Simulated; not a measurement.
# O6Ge2Cu2, a composed functional: a self-consistent calculation at fixed positions

Program: an electronic-structure code (development build), plane waves with its own PAW datasets. The cell is strained, with displaced atoms. It was generated, and needn't be a real material.

## Input

Lengths are in Å, energies in eV and positions fractional. Keys for the starting density, mixing and convergence are left out.

```yaml
crystal:
  lattice:
    - [4.910468, -0.034687, -0.068648]
    - [-0.061081, 8.545682, 0.178368]
    - [-0.041974, 0.061934, 3.019559]
  atoms:
    - { symbol: O, position: [0.882062, 0.229469, 0.933988] }
    - { symbol: O, position: [0.130385, 0.744332, 0.984765] }
    - { symbol: O, position: [0.247734, 0.096574, 0.476349] }
    - { symbol: O, position: [0.706842, 0.91281, 0.5352] }
    - { symbol: O, position: [0.288172, 0.395664, 0.431716] }
    - { symbol: O, position: [0.73451, 0.582213, 0.527386] }
    - { symbol: Ge, position: [0.073938, 0.246782, 0.511314] }
    - { symbol: Ge, position: [0.937256, 0.758276, 0.393479] }
    - { symbol: Cu, position: [0.478362, 0.993838, 0.978653] }
    - { symbol: Cu, position: [0.492109, 0.506326, 0.000674] }
kpoints:
  mp_grid: { grid: [4, 2, 6], shift: [0.5, 0.5, 0.5] }
magnetization:
  spin_polarized: false
scf:
  occupations: { method: fermi_dirac }
  lower_state_search: "off"
hamiltonian:
  pseudopotentials: { kind: paw }
  xc: { exchange: r2scan, correlation: pbe }
basis:
  ecutwfc: 500
```

## Result

- Free energy: -25271.8736 eV per cell, -2527.1874 eV per atom (its zero depends on the PAW datasets)
- Energy extrapolated to zero smearing: -25271.7867 eV per cell
- Valence electrons: 102
- k-points at the start of the run: 24
- Spin: not polarised

Electrons near each atom are the smooth valence density's integral over a sphere (radii in Å: O 0.95, Ge 1.40, Cu 1.40). The spheres may overlap, only waves up to 11 Å⁻¹ are summed, and the values aren't ionic charges.

| Atom | Electrons |
|---|---|
| O 1 | 5.90 |
| O 2 | 5.91 |
| O 3 | 5.96 |
| O 4 | 5.72 |
| O 5 | 5.87 |
| O 6 | 5.71 |
| Ge 7 | 16.20 |
| Ge 8 | 14.71 |
| Cu 9 | 18.48 |
| Cu 10 | 18.61 |

Long-wave Fourier components of the smooth valence density, as the integral over the cell of the density times exp(-iG·r), in electrons:

| h k l | d, Å | Re | Im |
|---|---|---|---|
| 0 1 0 | 8.540 | 1.57 | 0.40 |
| 1 0 0 | 4.909 | -7.88 | -4.20 |
| 1 -1 0 | 4.280 | 14.6 | 0.35 |
| 0 2 0 | 4.270 | 8.46 | -0.79 |
| 1 1 0 | 4.231 | -11.5 | -2.74 |
| 1 -2 0 | 3.243 | -55.0 | 2.27 |
| 1 2 0 | 3.200 | -54.4 | -2.54 |
| 0 0 1 | 3.017 | 3.15 | -1.82 |
| 0 1 1 | 2.882 | 4.70 | 7.06 |
| 0 3 0 | 2.847 | -2.97 | 3.51 |
| 0 1 -1 | 2.808 | -5.89 | 1.05 |
| 1 0 -1 | 2.602 | -30.9 | 2.76 |
| 1 0 1 | 2.539 | -34.7 | -6.27 |
| 1 -1 -1 | 2.519 | -14.5 | 5.23 |

This state isn't known to be the ground state.
